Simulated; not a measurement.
# GdBi, PBE: a self-consistent calculation at fixed positions

Program: an electronic-structure code (development build), plane waves with its own PAW datasets. The cell is a known structure type with other elements put in, at an estimated volume. It was generated, and needn't be a real material.

## Input

Lengths are in Å, energies in eV and positions fractional. Keys for the starting density, mixing and convergence are left out.

```yaml
crystal:
  lattice:
    - [0.0, 3.158217, 3.158217]
    - [3.158217, 0.0, 3.158217]
    - [3.158217, 3.158217, 0.0]
  atoms:
    - { symbol: Gd, position: [0.0, 0.0, 0.0] }
    - { symbol: Bi, position: [0.5, 0.5, 0.5] }
kpoints:
  mp_grid: { grid: [5, 5, 5], shift: [0.0, 0.0, 0.0] }
magnetization:
  spin_polarized: false
scf:
  occupations: { method: fermi_dirac, width: 0.0176 }
  lower_state_search: "off"
hamiltonian:
  pseudopotentials: { kind: paw }
  xc: pbe
basis:
  ecutwfc: 420
```

## Result

- Free energy: -21722.8322 eV per cell, -10861.4161 eV per atom (its zero depends on the PAW datasets)
- Energy extrapolated to zero smearing: -21722.7842 eV per cell
- Valence electrons: 33
- k-points at the start of the run: 10
- Spin: not polarised

Electrons near each atom are the smooth valence density's integral over a sphere (radii in Å: Gd 1.40, Bi 1.40). The spheres may overlap, only waves up to 11 Å⁻¹ are summed, and the values aren't ionic charges.

| Atom | Electrons |
|---|---|
| Gd 1 | 15.83 |
| Bi 2 | 13.05 |

Long-wave Fourier components of the smooth valence density, as its integral over the cell times exp(-iG·r), in electrons:

| h k l | d, Å | Re | Im |
|---|---|---|---|
| 0 1 0 | 3.647 | 2.58 | 0.00 |
| 1 0 0 | 3.647 | 2.58 | 0.00 |
| 1 1 1 | 3.647 | 2.58 | 0.00 |
| 0 0 1 | 3.647 | 2.58 | 0.00 |
| 0 1 1 | 3.158 | 19.3 | 0.00 |
| 1 0 1 | 3.158 | 19.3 | 0.00 |
| 1 1 0 | 3.158 | 19.3 | 0.00 |
| 0 1 -1 | 2.233 | 13.0 | 0.00 |
| 1 0 -1 | 2.233 | 13.0 | 0.00 |
| 1 1 2 | 2.233 | 13.0 | 0.00 |
| 1 2 1 | 2.233 | 13.0 | 0.00 |
| 1 -1 0 | 2.233 | 13.0 | 0.00 |
| 2 1 1 | 2.233 | 13.0 | 0.00 |
| 0 2 1 | 1.905 | 2.27 | 0.00 |

A later search on this cell and these settings reached a state 116 meV per atom lower, so the state above isn't the ground state.
